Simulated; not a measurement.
# Cu2Lu2Se4, r2SCAN: a self-consistent calculation at fixed positions

Program: an electronic-structure code (development build), plane waves with its own PAW datasets. The cell is a known structure type with other elements put in, then strained and with its atoms displaced. It was generated, and needn't be a real material.

## Input

Lengths are in Å, energies in eV and positions fractional. Keys for the starting density, mixing and convergence are left out.

```yaml
crystal:
  lattice:
    - [0.027164, 5.714268, 0.024704]
    - [5.647284, 0.027164, 0.020262]
    - [2.816802, 2.845816, -5.731257]
  atoms:
    - { symbol: Cu, position: [0.007848, 0.994733, 4.6e-05] }
    - { symbol: Cu, position: [0.751107, 0.245151, 0.492877] }
    - { symbol: Lu, position: [0.497401, 0.499133, 0.002047] }
    - { symbol: Lu, position: [0.249198, 0.755859, 0.499938] }
    - { symbol: Se, position: [0.380597, 0.364512, 0.746788] }
    - { symbol: Se, position: [0.639091, 0.143592, 0.241855] }
    - { symbol: Se, position: [0.870425, 0.898515, 0.75322] }
    - { symbol: Se, position: [0.101955, 0.616217, 0.252547] }
kpoints:
  mp_grid: { grid: [4, 4, 3], shift: [0.5, 0.5, 0.0] }
magnetization:
  spin_polarized: false
scf:
  occupations: { method: fermi_dirac }
  lower_state_search: "off"
hamiltonian:
  pseudopotentials: { kind: paw }
  xc: r2scan
basis:
  ecutwfc: 500
```

## Result

- Free energy: -64670.7874 eV per cell, -8083.8484 eV per atom (its zero depends on the PAW datasets)
- Energy extrapolated to zero smearing: -64670.7874 eV per cell
- Valence electrons: 152
- k-points at the start of the run: 24
- Spin: not polarised

Electrons near each atom are the smooth valence density's integral over a sphere (radii in Å: Cu 1.40, Lu 1.40, Se 1.40). The spheres may overlap, only waves up to 11 Å⁻¹ are summed, and the values aren't ionic charges.

| Atom | Electrons |
|---|---|
| Cu 1 | 18.54 |
| Cu 2 | 18.63 |
| Lu 3 | 23.20 |
| Lu 4 | 23.07 |
| Se 5 | 15.38 |
| Se 6 | 15.41 |
| Se 7 | 15.37 |
| Se 8 | 15.37 |

Long-wave Fourier components of the smooth valence density, as its integral over the cell times exp(-iG·r), in electrons:

| h k l | d, Å | Re | Im |
|---|---|---|---|
| 0 0 1 | 5.753 | 0.54 | -1.06 |
| 1 0 0 | 5.135 | -2.43 | -2.44 |
| 1 0 1 | 5.100 | -2.24 | 1.51 |
| 0 1 0 | 5.084 | -2.66 | 0.83 |
| 0 1 1 | 5.055 | -4.71 | -0.08 |
| 1 1 1 | 4.036 | -0.14 | 0.93 |
| 1 -1 0 | 3.998 | -0.19 | -1.89 |
| 1 1 0 | 3.321 | 67.8 | 46.2 |
| 1 1 2 | 3.287 | 66.0 | -45.3 |
| 1 -1 -1 | 3.284 | 68.1 | -47.4 |
| 1 -1 1 | 3.281 | 63.6 | 45.7 |
| 1 0 -1 | 3.197 | -5.31 | 4.78 |
| 0 1 -1 | 3.183 | -2.88 | -5.94 |
| 1 0 2 | 3.172 | -4.81 | -4.10 |

This state isn't known to be the ground state.
